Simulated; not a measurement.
# WB2H3LiEu, PBE: a self-consistent calculation at fixed positions

Program: an electronic-structure code (development build), plane waves with its own PAW datasets. The cell is a stack of two films. It was generated, and needn't be a real material.

## Input

Lengths are in Å, energies in eV and positions fractional. Keys for the starting density, mixing and convergence are left out.

```yaml
crystal:
  lattice:
    - [3.435817, -0.011382, -0.001151]
    - [0.011432, -3.438227, -0.00735]
    - [-0.002615, 0.016617, 7.733538]
  atoms:
    - { symbol: W, position: [0.35751, 0.731219, 0.127565] }
    - { symbol: B, position: [0.8747, 0.216672, 0.051267] }
    - { symbol: B, position: [0.849031, 0.219647, 0.222541] }
    - { symbol: H, position: [0.608703, 0.24366, 0.79312] }
    - { symbol: H, position: [0.116048, 0.756413, 0.795187] }
    - { symbol: H, position: [0.604718, 0.748701, 0.485445] }
    - { symbol: Li, position: [0.608398, 0.729247, 0.792179] }
    - { symbol: Eu, position: [0.103887, 0.225023, 0.496537] }
kpoints:
  mp_grid: { grid: [5, 5, 3], shift: [0.0, 0.5, 0.5] }
magnetization:
  spin_polarized: false
scf:
  occupations: { method: fermi_dirac }
  lower_state_search: "off"
hamiltonian:
  pseudopotentials: { kind: paw }
  xc: pbe
basis:
  ecutwfc: 420
```

## Result

- Free energy: -19704.0538 eV per cell, -2463.0067 eV per atom (its zero depends on the PAW datasets)
- Energy extrapolated to zero smearing: -19703.6558 eV per cell
- Valence electrons: 43
- k-points at the start of the run: 38
- Spin: not polarised

Electrons near each atom are the smooth valence density's integral over a sphere (radii in Å: W 1.40, B 1.15, H 0.66, Li 1.40, Eu 1.40). The spheres may overlap, only waves up to 11 Å⁻¹ are summed, and the values aren't ionic charges.

| Atom | Electrons |
|---|---|
| W 1 | 12.07 |
| B 2 | 3.23 |
| B 3 | 3.45 |
| H 4 | 0.60 |
| H 5 | 0.60 |
| H 6 | 0.63 |
| Li 7 | 3.28 |
| Eu 8 | 14.84 |

Long-wave Fourier components of the smooth valence density, as its integral over the cell times exp(-iG·r), in electrons:

| h k l | d, Å | Re | Im |
|---|---|---|---|
| 0 0 1 | 7.734 | -3.27 | -8.43 |
| 0 0 2 | 3.867 | 8.39 | -8.22 |
| 0 1 0 | 3.438 | 1.20 | -2.89 |
| 1 0 0 | 3.436 | 3.34 | -8.74 |
| 0 1 -1 | 3.147 | -3.31 | 13.3 |
| 1 0 -1 | 3.141 | -5.95 | 2.44 |
| 1 0 1 | 3.139 | -13.8 | 3.48 |
| 0 1 1 | 3.137 | -0.47 | 13.3 |
| 0 0 3 | 2.578 | -15.3 | -6.80 |
| 0 1 -2 | 2.575 | -2.82 | -9.37 |
| 1 0 -2 | 2.569 | 11.4 | -8.19 |
| 1 0 2 | 2.567 | 3.08 | -3.07 |
| 0 1 2 | 2.564 | 5.67 | -8.46 |
| 1 1 0 | 2.438 | 2.17 | -11.7 |

This state isn't known to be the ground state.
